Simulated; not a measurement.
# Se4Tl2Fe2, a composed functional: a self-consistent calculation at fixed positions

Program: an electronic-structure code (development build), plane waves with its own PAW datasets. The cell is strained, with displaced atoms. It was generated, and needn't be a real material.

## Input

Lengths are in Å, energies in eV and positions fractional. Keys for the starting density, mixing and convergence are left out.

```yaml
crystal:
  lattice:
    - [-0.01907, 5.451397, -0.002806]
    - [6.013872, -2.746493, 0.005065]
    - [3.362406, -0.008454, -6.308829]
  atoms:
    - { symbol: Se, position: [0.491859, 0.027933, 0.738311] }
    - { symbol: Se, position: [0.466938, 0.936338, 0.285028] }
    - { symbol: Tl, position: [0.268028, 0.397923, 0.320221] }
    - { symbol: Tl, position: [0.887162, 0.637977, 0.611248] }
    - { symbol: Fe, position: [0.217754, 0.95618, 0.007115] }
    - { symbol: Fe, position: [0.784451, 0.056414, 0.949492] }
    - { symbol: Se, position: [0.209363, 0.380742, 0.909043] }
    - { symbol: Se, position: [0.790075, 0.656033, 0.056141] }
kpoints:
  mp_grid: { grid: [4, 4, 3], shift: [0.5, 0.5, 0.0] }
magnetization:
  spin_polarized: false
scf:
  occupations: { method: fermi_dirac }
  lower_state_search: "off"
hamiltonian:
  pseudopotentials: { kind: paw }
  xc: { exchange: b88, correlation: lyp }
basis:
  ecutwfc: 420
```

## Result

- Free energy: -53842.4838 eV per cell, -6730.3105 eV per atom (its zero depends on the PAW datasets)
- Energy extrapolated to zero smearing: -53842.3612 eV per cell
- Valence electrons: 122
- k-points at the start of the run: 24
- Spin: not polarised

Electrons near each atom are the smooth valence density's integral over a sphere (radii in Å: Se 1.40, Tl 1.40, Fe 1.40). The spheres may overlap, only waves up to 11 Å⁻¹ are summed, and the values aren't ionic charges.

| Atom | Electrons |
|---|---|
| Se 1 | 15.20 |
| Se 2 | 14.95 |
| Tl 3 | 11.22 |
| Tl 4 | 11.17 |
| Fe 5 | 15.94 |
| Fe 6 | 15.85 |
| Se 7 | 14.99 |
| Se 8 | 15.10 |

Long-wave Fourier components of the smooth valence density, as its integral over the cell times exp(-iG·r), in electrons:

| h k l | d, Å | Re | Im |
|---|---|---|---|
| 0 0 1 | 6.311 | 37.0 | 4.16 |
| 0 1 1 | 5.537 | 23.4 | 2.66 |
| 0 1 0 | 5.300 | 20.6 | 5.67 |
| 1 -1 0 | 4.861 | -7.16 | -1.36 |
| 1 0 0 | 4.835 | -7.87 | -6.91 |
| 1 -1 -1 | 4.326 | 8.50 | 9.65 |
| 1 0 1 | 4.312 | 2.47 | 6.91 |
| 0 1 2 | 3.539 | 18.3 | 11.4 |
| 1 -1 1 | 3.505 | 12.8 | -2.14 |
| 1 0 -1 | 3.492 | 15.9 | -4.99 |
| 0 1 -1 | 3.356 | 4.89 | -5.64 |
| 1 -2 -1 | 3.226 | -22.8 | -8.12 |
| 1 1 1 | 3.205 | -7.46 | -4.94 |
| 0 0 2 | 3.155 | 9.67 | 10.5 |

This state isn't known to be the ground state.
